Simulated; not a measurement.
# Rh4Eu2, a composed functional: a self-consistent calculation at fixed positions

Program: an electronic-structure code (development build), plane waves with its own PAW datasets. The cell matches entry 1524593 of the Crystallography Open Database, at 1.046 times its volume per atom.

## Input

Lengths are in Å, energies in eV and positions fractional. Keys for the starting density, mixing and convergence are left out.

```yaml
crystal:
  lattice:
    - [0.0, 3.81771, 3.81771]
    - [3.81771, 0.0, 3.81771]
    - [3.81771, 3.81771, 0.0]
  atoms:
    - { symbol: Rh, position: [0.625, 0.625, 0.625] }
    - { symbol: Rh, position: [0.125, 0.625, 0.625] }
    - { symbol: Rh, position: [0.625, 0.625, 0.125] }
    - { symbol: Rh, position: [0.625, 0.125, 0.625] }
    - { symbol: Eu, position: [0.0, 0.0, 0.0] }
    - { symbol: Eu, position: [0.25, 0.25, 0.25] }
kpoints:
  mp_grid: { grid: [4, 4, 4], shift: [0.0, 0.0, 0.0] }
magnetization:
  spin_polarized: false
scf:
  occupations: { method: gaussian, width: 0.0955 }
  lower_state_search: "off"
hamiltonian:
  pseudopotentials: { kind: paw }
  xc: { exchange: { pbe: 0.14, slater: 0.86 }, correlation: pbe }
basis:
  ecutwfc: 420
```

## Result

- Free energy: -42064.5059 eV per cell, -7010.7510 eV per atom (its zero depends on the PAW datasets)
- Energy extrapolated to zero smearing: -42064.3269 eV per cell
- Valence electrons: 102
- k-points at the start of the run: 8
- Spin: not polarised

Electrons near each atom are the smooth valence density's integral over a sphere (radii in Å: Rh 1.40, Eu 1.40). The spheres may overlap, only waves up to 11 Å⁻¹ are summed, and the values aren't ionic charges.

| Atom | Electrons |
|---|---|
| Rh 1 | 16.24 |
| Rh 2 | 16.24 |
| Rh 3 | 16.24 |
| Rh 4 | 16.24 |
| Eu 5 | 14.79 |
| Eu 6 | 14.79 |

Long-wave Fourier components of the smooth valence density, as its integral over the cell times exp(-iG·r), in electrons:

| h k l | d, Å | Re | Im |
|---|---|---|---|
| 0 0 1 | 4.408 | -6.57 | 6.57 |
| 0 1 0 | 4.408 | -6.57 | 6.57 |
| 1 0 0 | 4.408 | -6.57 | 6.57 |
| 1 1 1 | 4.408 | -6.57 | -6.57 |
| 0 1 -1 | 2.700 | 17.1 | 0.00 |
| 1 0 -1 | 2.700 | 17.1 | 0.00 |
| 1 1 2 | 2.700 | 17.1 | 0.00 |
| 1 2 1 | 2.700 | 17.1 | 0.00 |
| 1 -1 0 | 2.700 | 17.1 | 0.00 |
| 2 1 1 | 2.700 | 17.1 | 0.00 |
| 0 1 2 | 2.302 | 18.6 | 18.6 |
| 0 2 1 | 2.302 | 18.6 | 18.6 |
| 1 0 2 | 2.302 | 18.6 | 18.6 |
| 1 1 -1 | 2.302 | 18.6 | -18.6 |

This state isn't known to be the ground state.
